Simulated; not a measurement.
# S6Br2Cl2Tl3, PBE: a self-consistent calculation at fixed positions

Program: an electronic-structure code (development build), plane waves with its own PAW datasets. The cell is a crystal's, with a point defect. It was generated, and needn't be a real material.

## Input

Lengths are in Å, energies in eV and positions fractional. Keys for the starting density, mixing and convergence are left out.

```yaml
crystal:
  lattice:
    - [7.87453, 0.004163, 0.001644]
    - [0.002144, 4.054272, -0.010941]
    - [-2.501727, -0.03017, 10.669479]
  atoms:
    - { symbol: S, position: [0.040205, 0.246196, 0.150221] }
    - { symbol: S, position: [0.962052, 0.763415, 0.851959] }
    - { symbol: Br, position: [0.062738, 0.241556, 0.410527] }
    - { symbol: Br, position: [0.946417, 0.734862, 0.600974] }
    - { symbol: S, position: [0.671433, 0.248611, 0.585116] }
    - { symbol: S, position: [0.318981, 0.721036, 0.41724] }
    - { symbol: S, position: [0.208443, 0.244621, 0.663375] }
    - { symbol: S, position: [0.799298, 0.753199, 0.34357] }
    - { symbol: Cl, position: [0.581004, 0.239405, 0.896279] }
    - { symbol: Cl, position: [0.416253, 0.736946, 0.096499] }
    - { symbol: Tl, position: [0.541965, 0.247427, 0.338753] }
    - { symbol: Tl, position: [0.450675, 0.749667, 0.650317] }
    - { symbol: Tl, position: [0.822308, 0.762805, 0.081956] }
kpoints:
  mp_grid: { grid: [3, 5, 2], shift: [0.5, 0.5, 0.0] }
magnetization:
  spin_polarized: false
scf:
  occupations: { method: fermi_dirac, width: 0.0514 }
  lower_state_search: "off"
hamiltonian:
  pseudopotentials: { kind: paw }
  xc: pbe
basis:
  ecutwfc: 420
```

## Result

- Free energy: -47464.2491 eV per cell, -3651.0961 eV per atom (its zero depends on the PAW datasets)
- Energy extrapolated to zero smearing: -47464.1958 eV per cell
- Valence electrons: 103
- k-points at the start of the run: 16
- Spin: not polarised

Electrons near each atom are the smooth valence density's integral over a sphere (radii in Å: S 1.32, Br 1.40, Cl 1.28, Tl 1.40). The spheres may overlap, only waves up to 11 Å⁻¹ are summed, and the values aren't ionic charges.

| Atom | Electrons |
|---|---|
| S 1 | 5.02 |
| S 2 | 4.82 |
| Br 3 | 5.85 |
| Br 4 | 5.84 |
| S 5 | 5.06 |
| S 6 | 5.11 |
| S 7 | 4.98 |
| S 8 | 5.06 |
| Cl 9 | 6.06 |
| Cl 10 | 6.02 |
| Tl 11 | 11.12 |
| Tl 12 | 11.18 |
| Tl 13 | 11.09 |

Long-wave Fourier components of the smooth valence density, as its integral over the cell times exp(-iG·r), in electrons:

| h k l | d, Å | Re | Im |
|---|---|---|---|
| 0 0 1 | 10.670 | -11.9 | -5.64 |
| 1 0 0 | 7.667 | -8.44 | 9.07 |
| 1 0 -1 | 7.033 | 0.96 | 11.4 |
| 1 0 1 | 5.646 | 12.0 | 6.73 |
| 0 0 2 | 5.335 | 2.77 | -9.15 |
| 1 0 -2 | 4.939 | 6.52 | 7.24 |
| 0 1 0 | 4.054 | 0.55 | 8.62 |
| 1 0 2 | 3.975 | 1.70 | 0.52 |
| 2 0 -1 | 3.902 | -3.81 | 3.45 |
| 2 0 0 | 3.833 | 15.5 | 7.13 |
| 0 1 -1 | 3.797 | 6.17 | 6.78 |
| 0 1 1 | 3.783 | -3.69 | 7.07 |
| 1 -1 0 | 3.584 | 3.65 | -2.71 |
| 1 1 0 | 3.584 | -2.20 | 5.34 |

This state isn't known to be the ground state.
